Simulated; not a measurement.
# ZrRh3Ga4As4, r2SCAN: a self-consistent calculation at fixed positions

Program: an electronic-structure code (development build), plane waves with its own PAW datasets. The cell is a stack of two films. It was generated, and needn't be a real material.

## Input

Lengths are in Å, energies in eV and positions fractional. Keys for the starting density, mixing and convergence are left out.

```yaml
crystal:
  lattice:
    - [3.918534, 0.016896, -0.036791]
    - [0.016896, 4.08348, 0.042779]
    - [-0.150299, 0.17476, 16.607611]
  atoms:
    - { symbol: Zr, position: [0.212221, 0.470673, 0.059715] }
    - { symbol: Rh, position: [0.213646, 0.969294, 0.179642] }
    - { symbol: Rh, position: [0.717044, 0.467018, 0.178972] }
    - { symbol: Rh, position: [0.709217, 0.962613, 0.061382] }
    - { symbol: Ga, position: [0.997162, 0.324947, 0.318443] }
    - { symbol: Ga, position: [0.501553, 0.831347, 0.492923] }
    - { symbol: Ga, position: [0.996773, 0.323628, 0.670711] }
    - { symbol: Ga, position: [0.493055, 0.827202, 0.849175] }
    - { symbol: As, position: [0.490268, 0.317053, 0.403575] }
    - { symbol: As, position: [0.013571, 0.836236, 0.584011] }
    - { symbol: As, position: [0.496194, 0.334209, 0.761273] }
    - { symbol: As, position: [0.009254, 0.82068, 0.940027] }
kpoints:
  mp_grid: { grid: [5, 5, 1], shift: [0.5, 0.5, 0.0] }
magnetization:
  spin_polarized: false
scf:
  occupations: { method: fermi_dirac }
  lower_state_search: "off"
hamiltonian:
  pseudopotentials: { kind: paw }
  xc: r2scan
basis:
  ecutwfc: 500
```

## Result

- Free energy: -58063.1002 eV per cell, -4838.5917 eV per atom (its zero depends on the PAW datasets)
- Energy extrapolated to zero smearing: -58062.9895 eV per cell
- Valence electrons: 175
- k-points at the start of the run: 13
- Spin: not polarised

Electrons near each atom are the smooth valence density's integral over a sphere (radii in Å: Zr 1.40, Rh 1.40, Ga 1.40, As 1.40). The spheres may overlap, only waves up to 11 Å⁻¹ are summed, and the values aren't ionic charges.

| Atom | Electrons |
|---|---|
| Zr 1 | 10.04 |
| Rh 2 | 16.10 |
| Rh 3 | 16.20 |
| Rh 4 | 16.39 |
| Ga 5 | 11.98 |
| Ga 6 | 12.04 |
| Ga 7 | 12.07 |
| Ga 8 | 12.04 |
| As 9 | 14.21 |
| As 10 | 14.19 |
| As 11 | 14.18 |
| As 12 | 14.34 |

Long-wave Fourier components of the smooth valence density, as its integral over the cell times exp(-iG·r), in electrons:

| h k l | d, Å | Re | Im |
|---|---|---|---|
| 0 0 1 | 16.603 | 13.8 | -12.2 |
| 0 0 2 | 8.301 | 1.03 | -18.9 |
| 0 0 3 | 5.534 | -12.4 | -11.4 |
| 0 0 4 | 4.151 | -11.3 | 5.69 |
| 0 1 0 | 4.083 | 5.99 | 0.90 |
| 0 1 1 | 3.984 | -2.26 | 18.9 |
| 0 1 -1 | 3.945 | 21.2 | 11.6 |
| 1 0 0 | 3.918 | -1.14 | 2.53 |
| 1 0 -1 | 3.829 | 0.47 | 7.66 |
| 1 0 1 | 3.797 | 6.39 | 2.28 |
| 0 1 2 | 3.695 | 26.3 | 30.9 |
| 0 1 -2 | 3.633 | 18.9 | 41.2 |
| 1 0 -2 | 3.569 | -3.20 | 26.9 |
| 1 0 2 | 3.518 | 5.44 | -21.5 |

This state isn't known to be the ground state.
